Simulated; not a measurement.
# CdGaFe2, PBE: a self-consistent calculation at fixed positions

Program: an electronic-structure code (development build), plane waves with its own PAW datasets. The cell is a known structure type with other elements put in, then strained and with its atoms displaced. It was generated, and needn't be a real material.

## Input

Lengths are in Å, energies in eV and positions fractional. Keys for the starting density, mixing and convergence are left out.

```yaml
crystal:
  lattice:
    - [-0.042881, 3.109974, 3.011424]
    - [2.907974, -0.061849, 3.030391]
    - [2.996106, 3.217073, -0.149981]
  atoms:
    - { symbol: Cd, position: [0.523718, 0.465868, 0.536431] }
    - { symbol: Ga, position: [0.934352, 0.130304, 0.007244] }
    - { symbol: Fe, position: [0.217012, 0.328507, 0.266555] }
    - { symbol: Fe, position: [0.747369, 0.754001, 0.714923] }
kpoints:
  mp_grid: { grid: [5, 5, 5], shift: [0.5, 0.5, 0.0] }
magnetization:
  spin_polarized: false
scf:
  occupations: { method: fermi_dirac }
  lower_state_search: "off"
hamiltonian:
  pseudopotentials: { kind: paw }
  xc: pbe
basis:
  ecutwfc: 420
```

## Result

- Free energy: -20995.5882 eV per cell, -5248.8970 eV per atom (its zero depends on the PAW datasets)
- Energy extrapolated to zero smearing: -20995.4500 eV per cell
- Valence electrons: 65
- k-points at the start of the run: 63
- Spin: not polarised

Electrons near each atom are the smooth valence density's integral over a sphere (radii in Å: Cd 1.40, Ga 1.40, Fe 1.40). The spheres may overlap, only waves up to 11 Å⁻¹ are summed, and the values aren't ionic charges.

| Atom | Electrons |
|---|---|
| Cd 1 | 19.18 |
| Ga 2 | 12.28 |
| Fe 3 | 15.67 |
| Fe 4 | 15.74 |

Long-wave Fourier components of the smooth valence density, as its integral over the cell times exp(-iG·r), in electrons:

| h k l | d, Å | Re | Im |
|---|---|---|---|
| 0 0 1 | 3.692 | -8.86 | 2.74 |
| 0 1 0 | 3.550 | -13.4 | -8.88 |
| 1 0 0 | 3.533 | -3.27 | 6.43 |
| 1 1 1 | 3.463 | 1.65 | -2.54 |
| 1 0 1 | 3.191 | -1.57 | -5.81 |
| 1 1 0 | 3.090 | -0.68 | 0.61 |
| 0 1 1 | 2.971 | -1.38 | -2.92 |
| 0 1 -1 | 2.281 | 33.0 | -6.60 |
| 1 0 -1 | 2.189 | 34.4 | 5.02 |
| 1 1 2 | 2.189 | 32.2 | -7.92 |
| 2 1 1 | 2.163 | 34.5 | -2.97 |
| 1 -1 0 | 2.160 | 27.7 | 9.47 |
| 1 2 1 | 2.098 | 26.0 | -11.5 |
| 1 0 2 | 1.950 | 2.74 | 8.09 |

This state isn't known to be the ground state.
